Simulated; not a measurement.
# MnO2H2, a composed functional: a self-consistent calculation at fixed positions

Program: an electronic-structure code (development build), plane waves with its own PAW datasets. The cell is strained, with displaced atoms. It was generated, and needn't be a real material.

## Input

Lengths are in Å, energies in eV and positions fractional. Keys for the starting density, mixing and convergence are left out.

```yaml
crystal:
  lattice:
    - [1.611783, 2.843527, -0.032869]
    - [-1.620423, 2.848515, -0.042137]
    - [0.012776, -0.059694, 4.535643]
  atoms:
    - { symbol: Mn, position: [0.981068, 0.017752, 0.008093] }
    - { symbol: O, position: [0.299687, 0.329676, 0.218576] }
    - { symbol: O, position: [0.657252, 0.684329, 0.76096] }
    - { symbol: H, position: [0.333716, 0.342451, 0.448023] }
    - { symbol: H, position: [0.649852, 0.675746, 0.554611] }
kpoints:
  mp_grid: { grid: [6, 6, 4], shift: [0.5, 0.0, 0.5] }
magnetization:
  spin_polarized: false
scf:
  occupations: { method: gaussian, width: 0.2182 }
  lower_state_search: "off"
hamiltonian:
  pseudopotentials: { kind: paw }
  xc: { exchange: r2scan, correlation: pbesol }
basis:
  ecutwfc: 500
```

## Result

- Free energy: -5078.7062 eV per cell, -1015.7412 eV per atom (its zero depends on the PAW datasets)
- Energy extrapolated to zero smearing: -5078.6213 eV per cell
- Valence electrons: 29
- k-points at the start of the run: 72
- Spin: not polarised

Electrons near each atom are the smooth valence density's integral over a sphere (radii in Å: Mn 1.40, O 0.95, H 0.66). The spheres may overlap, only waves up to 11 Å⁻¹ are summed, and the values aren't ionic charges.

| Atom | Electrons |
|---|---|
| Mn 1 | 14.39 |
| O 2 | 5.83 |
| O 3 | 5.90 |
| H 4 | 0.87 |
| H 5 | 1.15 |

Long-wave Fourier components of the smooth valence density, as its integral over the cell times exp(-iG·r), in electrons:

| h k l | d, Å | Re | Im |
|---|---|---|---|
| 0 0 1 | 4.534 | 12.5 | -0.50 |
| 1 1 0 | 2.845 | 4.30 | -0.44 |
| 0 1 0 | 2.814 | 5.69 | -0.90 |
| 1 0 0 | 2.807 | 5.73 | 0.68 |
| 1 1 -1 | 2.439 | 2.55 | 0.38 |
| 0 1 -1 | 2.410 | 15.8 | -1.25 |
| 1 0 -1 | 2.395 | 15.7 | 2.00 |
| 1 1 1 | 2.382 | 14.6 | 0.41 |
| 1 0 1 | 2.378 | 2.05 | -0.82 |
| 0 1 1 | 2.372 | 1.79 | -1.61 |
| 0 0 2 | 2.267 | 2.08 | -1.78 |
| 1 1 -2 | 1.796 | 8.92 | 0.66 |
| 0 1 -2 | 1.781 | 9.36 | -0.62 |
| 1 0 -2 | 1.771 | 9.13 | 1.41 |

This state isn't known to be the ground state.
